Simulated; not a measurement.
# O8Be6Sr2, a composed functional: a self-consistent calculation at fixed positions

Program: an electronic-structure code (development build), plane waves with its own PAW datasets. The cell is strained, with displaced atoms. It was generated, and needn't be a real material.

## Input

Lengths are in Å, energies in eV and positions fractional. Keys for the starting density, mixing and convergence are left out.

```yaml
crystal:
  lattice:
    - [4.612582, -0.017165, 0.025803]
    - [-2.321156, 4.09589, -0.056791]
    - [0.050135, -0.098467, 9.063224]
  atoms:
    - { symbol: O, position: [0.674461, 0.312435, 0.240871] }
    - { symbol: O, position: [0.346786, 0.688241, 0.749988] }
    - { symbol: Be, position: [0.011209, 0.981297, 0.994016] }
    - { symbol: Be, position: [0.028202, 0.999786, 0.47636] }
    - { symbol: O, position: [0.657901, 0.981731, 0.998895] }
    - { symbol: O, position: [0.390135, 0.334385, 0.489126] }
    - { symbol: O, position: [0.021001, 0.686837, 0.0346] }
    - { symbol: O, position: [0.573174, 0.960689, 0.491317] }
    - { symbol: O, position: [0.329173, 0.348341, 0.000446] }
    - { symbol: O, position: [0.021655, 0.645053, 0.487137] }
    - { symbol: Sr, position: [0.312105, 0.672582, 0.258328] }
    - { symbol: Sr, position: [0.704167, 0.333344, 0.757087] }
    - { symbol: Be, position: [0.342223, 0.65445, 0.579467] }
    - { symbol: Be, position: [0.337674, 0.663582, 0.926166] }
    - { symbol: Be, position: [0.663514, 0.30258, 0.071469] }
    - { symbol: Be, position: [0.659868, 0.335968, 0.419025] }
kpoints:
  mp_grid: { grid: [5, 5, 2], shift: [0.5, 0.0, 0.5] }
magnetization:
  spin_polarized: false
scf:
  occupations: { method: fermi_dirac }
  lower_state_search: "off"
hamiltonian:
  pseudopotentials: { kind: paw }
  xc: { exchange: { rpbe: 0.7, rpw86: 0.3 }, correlation: pbesol }
basis:
  ecutwfc: 420
```

## Result

- Free energy: -12295.7752 eV per cell, -768.4860 eV per atom (its zero depends on the PAW datasets)
- Energy extrapolated to zero smearing: -12295.7752 eV per cell
- Valence electrons: 80
- k-points at the start of the run: 25
- Spin: not polarised

Electrons near each atom are the smooth valence density's integral over a sphere (radii in Å: O 0.95, Be 1.31, Sr 1.40). The spheres may overlap, only waves up to 11 Å⁻¹ are summed, and the values aren't ionic charges.

| Atom | Electrons |
|---|---|
| O 1 | 5.83 |
| O 2 | 5.82 |
| Be 3 | 4.52 |
| Be 4 | 2.88 |
| O 5 | 5.88 |
| O 6 | 5.93 |
| O 7 | 5.87 |
| O 8 | 5.81 |
| O 9 | 5.83 |
| O 10 | 5.85 |
| Sr 11 | 8.15 |
| Sr 12 | 8.03 |
| Be 13 | 4.67 |
| Be 14 | 4.34 |
| Be 15 | 4.21 |
| Be 16 | 5.32 |

Long-wave Fourier components of the smooth valence density, as the integral over the cell of the density times exp(-iG·r), in electrons:

| h k l | d, Å | Re | Im |
|---|---|---|---|
| 0 0 1 | 9.061 | 0.29 | -2.72 |
| 0 0 2 | 4.531 | 12.3 | 1.01 |
| 0 1 0 | 4.087 | -10.9 | 2.24 |
| 1 -1 0 | 4.029 | -17.4 | -0.74 |
| 1 0 0 | 4.005 | -13.7 | -2.26 |
| 0 1 -1 | 3.756 | 0.61 | -0.93 |
| 1 -1 1 | 3.710 | 0.61 | 3.29 |
| 0 1 1 | 3.696 | 1.46 | -0.24 |
| 1 0 -1 | 3.664 | 4.35 | 2.72 |
| 1 0 1 | 3.661 | 2.05 | 0.54 |
| 1 -1 -1 | 3.654 | 4.81 | 1.29 |
| 0 1 -2 | 3.067 | 7.25 | 0.96 |
| 1 -1 2 | 3.042 | 8.62 | -0.93 |
| 0 0 3 | 3.020 | -1.15 | -5.67 |

This state isn't known to be the ground state.
